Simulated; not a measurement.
# Cl6Ga2, PBE with spin-orbit coupling: a self-consistent calculation at fixed positions

Program: an electronic-structure code (development build), plane waves with its own PAW datasets. The cell is strained, with displaced atoms. It was generated, and needn't be a real material.

## Input

Lengths are in Å, energies in eV and positions fractional. Keys for the starting density, mixing and convergence are left out.

```yaml
crystal:
  lattice:
    - [-0.067349, 6.647139, 0.040392]
    - [6.022812, -3.382263, -0.079633]
    - [-1.842452, 3.308115, -5.658463]
  atoms:
    - { symbol: Cl, position: [0.722721, 0.00566, 0.990721] }
    - { symbol: Cl, position: [0.28859, 0.009108, 0.012363] }
    - { symbol: Cl, position: [0.330435, 0.200668, 0.577567] }
    - { symbol: Cl, position: [0.722844, 0.865998, 0.448089] }
    - { symbol: Cl, position: [0.181209, 0.546859, 0.191569] }
    - { symbol: Cl, position: [0.826605, 0.46574, 0.814953] }
    - { symbol: Ga, position: [0.332722, 0.891375, 0.202181] }
    - { symbol: Ga, position: [0.689216, 0.087286, 0.789122] }
kpoints:
  mp_grid: { grid: [4, 3, 3], shift: [0.0, 0.0, 0.5] }
magnetization:
  noncollinear: true
  spin_orbit: true
scf:
  occupations: { method: cold, width: 0.0301 }
hamiltonian:
  pseudopotentials: { kind: paw_fr }
  xc: pbe
basis:
  ecutwfc: 420
```

## Result

- Free energy: -14048.8356 eV per cell, -1756.1044 eV per atom (its zero depends on the PAW datasets)
- Energy extrapolated to zero smearing: -14048.8356 eV per cell
- Valence electrons: 68
- k-points at the start of the run: 19
- Spin: spinor wavefunctions, with every site's spin moment under 0.01 μB

Electrons near each atom are the smooth valence density's integral over a sphere (radii in Å: Cl 1.28, Ga 1.40). The spheres may overlap, only waves up to 11 Å⁻¹ are summed, and the values aren't ionic charges.

| Atom | Electrons |
|---|---|
| Cl 1 | 6.65 |
| Cl 2 | 6.45 |
| Cl 3 | 6.14 |
| Cl 4 | 6.29 |
| Cl 5 | 6.28 |
| Cl 6 | 6.19 |
| Ga 7 | 12.75 |
| Ga 8 | 13.16 |

Long-wave Fourier components of the smooth valence density, as its integral over the cell times exp(-iG·r), in electrons:

| h k l | d, Å | Re | Im |
|---|---|---|---|
| 0 1 0 | 5.724 | 24.1 | -0.14 |
| 0 0 1 | 5.696 | 11.1 | 0.93 |
| 1 -1 1 | 5.490 | -16.9 | 1.74 |
| 1 0 0 | 5.443 | -10.8 | 1.25 |
| 1 -1 0 | 4.904 | -21.0 | 2.62 |
| 0 1 -1 | 4.806 | -11.7 | 0.61 |
| 1 0 1 | 4.801 | -24.2 | -0.39 |
| 0 1 1 | 3.549 | 21.3 | 1.38 |
| 1 -2 1 | 3.450 | -14.9 | -0.96 |
| 1 0 -1 | 3.415 | 20.7 | -1.36 |
| 1 -1 2 | 3.402 | 14.0 | -0.84 |
| 1 1 0 | 3.391 | -7.67 | 3.19 |
| 2 -1 1 | 3.323 | 26.4 | -4.80 |
| 1 -2 0 | 3.009 | -6.24 | 5.65 |

This state isn't known to be the ground state.
